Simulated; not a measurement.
# Sc5Pd4B6, r2SCAN: a self-consistent calculation at fixed positions

Program: an electronic-structure code (development build), plane waves with its own PAW datasets. The cell is a slab in vacuum. It was generated, and needn't be a real material.

## Input

Lengths are in Å, energies in eV and positions fractional. Keys for the starting density, mixing and convergence are left out.

```yaml
crystal:
  lattice:
    - [3.747402, 0.0, 0.0]
    - [1.87367, 7.619024, 0.0]
    - [0.0, 0.0, 15.374939]
  atoms:
    - { symbol: Sc, position: [0.9204, 0.945052, 0.090408] }
    - { symbol: Sc, position: [0.119897, 0.585477, 0.224552] }
    - { symbol: Sc, position: [0.452705, 0.975519, 0.437754] }
    - { symbol: Sc, position: [0.212492, 0.408006, 0.409216] }
    - { symbol: Sc, position: [0.344431, 0.154366, 0.23928] }
    - { symbol: Pd, position: [0.932319, 0.901608, 0.295765] }
    - { symbol: Pd, position: [0.136907, 0.545771, 0.04111] }
    - { symbol: Pd, position: [0.576026, 0.678065, 0.348213] }
    - { symbol: Pd, position: [0.768272, 0.344697, 0.133881] }
    - { symbol: B, position: [0.02018, 0.725461, 0.436592] }
    - { symbol: B, position: [0.295752, 0.203411, 0.07771] }
    - { symbol: B, position: [0.490556, 0.832752, 0.215536] }
    - { symbol: B, position: [0.583297, 0.65248, 0.103654] }
    - { symbol: B, position: [0.715289, 0.413969, 0.277707] }
    - { symbol: B, position: [0.809479, 0.162349, 0.372691] }
kpoints:
  mp_grid: { grid: [5, 3, 1], shift: [0.5, 0.0, 0.0] }
magnetization:
  spin_polarized: false
scf:
  occupations: { method: methfessel_paxton, width: 0.017 }
  lower_state_search: "off"
hamiltonian:
  pseudopotentials: { kind: paw }
  xc: r2scan
basis:
  ecutwfc: 500
```

## Result

- Free energy: -39584.4153 eV per cell, -2638.9610 eV per atom (its zero depends on the PAW datasets)
- Energy extrapolated to zero smearing: -39584.4153 eV per cell
- Valence electrons: 145
- k-points at the start of the run: 8
- Spin: not polarised

Electrons near each atom are the smooth valence density's integral over a sphere (radii in Å: Sc 1.40, Pd 1.40, B 1.15). The spheres may overlap, only waves up to 11 Å⁻¹ are summed, and the values aren't ionic charges.

| Atom | Electrons |
|---|---|
| Sc 1 | 9.25 |
| Sc 2 | 9.76 |
| Sc 3 | 9.50 |
| Sc 4 | 9.42 |
| Sc 5 | 9.57 |
| Pd 6 | 17.65 |
| Pd 7 | 17.24 |
| Pd 8 | 17.66 |
| Pd 9 | 17.48 |
| B 10 | 2.47 |
| B 11 | 2.41 |
| B 12 | 2.64 |
| B 13 | 2.52 |
| B 14 | 2.66 |
| B 15 | 2.52 |

Long-wave Fourier components of the smooth valence density, as its integral over the cell times exp(-iG·r), in electrons:

| h k l | d, Å | Re | Im |
|---|---|---|---|
| 0 0 1 | 15.375 | 6.50 | -98.0 |
| 0 0 2 | 7.688 | -11.9 | 2.31 |
| 0 1 0 | 7.619 | -12.1 | 12.9 |
| 0 1 1 | 6.827 | -7.88 | -7.39 |
| 0 1 -1 | 6.827 | -25.9 | -13.6 |
| 0 1 2 | 5.412 | -31.4 | 7.28 |
| 0 1 -2 | 5.412 | 9.43 | -14.1 |
| 0 0 3 | 5.125 | 15.9 | -27.3 |
| 0 1 3 | 4.252 | -7.20 | 37.6 |
| 0 1 -3 | 4.252 | 0.38 | 11.6 |
| 0 0 4 | 3.844 | -9.68 | -16.2 |
| 0 2 0 | 3.809 | 13.9 | 5.48 |
| 0 2 1 | 3.698 | 12.1 | -4.58 |
| 0 2 -1 | 3.698 | 2.43 | 0.59 |

This state isn't known to be the ground state.
